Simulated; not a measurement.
# Sr2N4H8, LDA: a self-consistent calculation at fixed positions

Program: an electronic-structure code (development build), plane waves with its own PAW datasets. The cell is a slab in vacuum. It was generated, and needn't be a real material.

## Input

Lengths are in Å, energies in eV and positions fractional. Keys for the starting density, mixing and convergence are left out.

```yaml
crystal:
  lattice:
    - [5.336439, 0.0, 0.0]
    - [-2.519128, -6.05325, 0.0]
    - [0.0, 0.0, 21.47979124]
  atoms:
    - { symbol: Sr, position: [0.075415, 0.153298, 0.47212384] }
    - { symbol: Sr, position: [0.377252, 0.754989, 0.52616079] }
    - { symbol: "N", position: [0.88682, 0.768375, 0.52106058] }
    - { symbol: "N", position: [0.179667, 0.359663, 0.57552293] }
    - { symbol: "N", position: [0.569643, 0.126833, 0.47560701] }
    - { symbol: "N", position: [0.258338, 0.5284, 0.41694245] }
    - { symbol: H, position: [0.459331, 0.614317, 0.40454226] }
    - { symbol: H, position: [0.585126, 0.169215, 0.4208379] }
    - { symbol: H, position: [0.16175, 0.637329, 0.40697406] }
    - { symbol: H, position: [0.62391, 0.274101, 0.5011179] }
    - { symbol: H, position: [0.988375, 0.283694, 0.59545774] }
    - { symbol: H, position: [0.797507, 0.59205, 0.49771536] }
    - { symbol: H, position: [0.302765, 0.256408, 0.59005929] }
    - { symbol: H, position: [0.868794, 0.714495, 0.57518864] }
kpoints:
  mp_grid: { grid: [4, 3, 1], shift: [0.5, 0.0, 0.0] }
magnetization:
  spin_polarized: false
scf:
  occupations: { method: fermi_dirac }
hamiltonian:
  pseudopotentials: { kind: paw }
  xc: lda
basis:
  ecutwfc: 420
```

## Result

- Free energy: -8514.4717 eV per cell, -608.1765 eV per atom (its zero depends on the PAW datasets)
- Energy extrapolated to zero smearing: -8514.4716 eV per cell
- Valence electrons: 48
- k-points at the start of the run: 6
- Spin: not polarised

Electrons near each atom are the smooth valence density's integral over a sphere (radii in Å: Sr 1.40, N 1.02, H 0.66). The spheres may overlap, only waves up to 11 Å⁻¹ are summed, and the values aren't ionic charges.

| Atom | Electrons |
|---|---|
| Sr 1 | 8.11 |
| Sr 2 | 8.09 |
| N 3 | 4.91 |
| N 4 | 5.05 |
| N 5 | 5.04 |
| N 6 | 5.14 |
| H 7 | 0.92 |
| H 8 | 0.68 |
| H 9 | 0.90 |
| H 10 | 0.90 |
| H 11 | 0.91 |
| H 12 | 0.72 |
| H 13 | 0.75 |
| H 14 | 0.69 |

Long-wave Fourier components of the smooth valence density, as its integral over the cell times exp(-iG·r), in electrons:

| h k l | d, Å | Re | Im |
|---|---|---|---|
| 0 0 1 | 21.480 | -44.9 | -0.48 |
| 0 0 2 | 10.740 | 36.6 | 0.72 |
| 0 0 3 | 7.160 | -25.5 | -0.59 |
| 0 1 0 | 6.053 | -1.39 | -0.94 |
| 0 1 1 | 5.826 | -0.29 | 0.63 |
| 0 1 -1 | 5.826 | 0.82 | 0.48 |
| 0 0 4 | 5.370 | 14.7 | 0.18 |
| 0 1 2 | 5.273 | 4.39 | 0.68 |
| 0 1 -2 | 5.273 | 0.91 | 0.22 |
| 1 0 0 | 4.927 | 2.07 | -11.6 |
| 1 -1 0 | 4.838 | 1.41 | 11.4 |
| 1 0 1 | 4.802 | -2.26 | 11.4 |
| 1 0 -1 | 4.802 | -1.39 | 8.90 |
| 1 -1 1 | 4.720 | -0.69 | -8.60 |

This state isn't known to be the ground state.
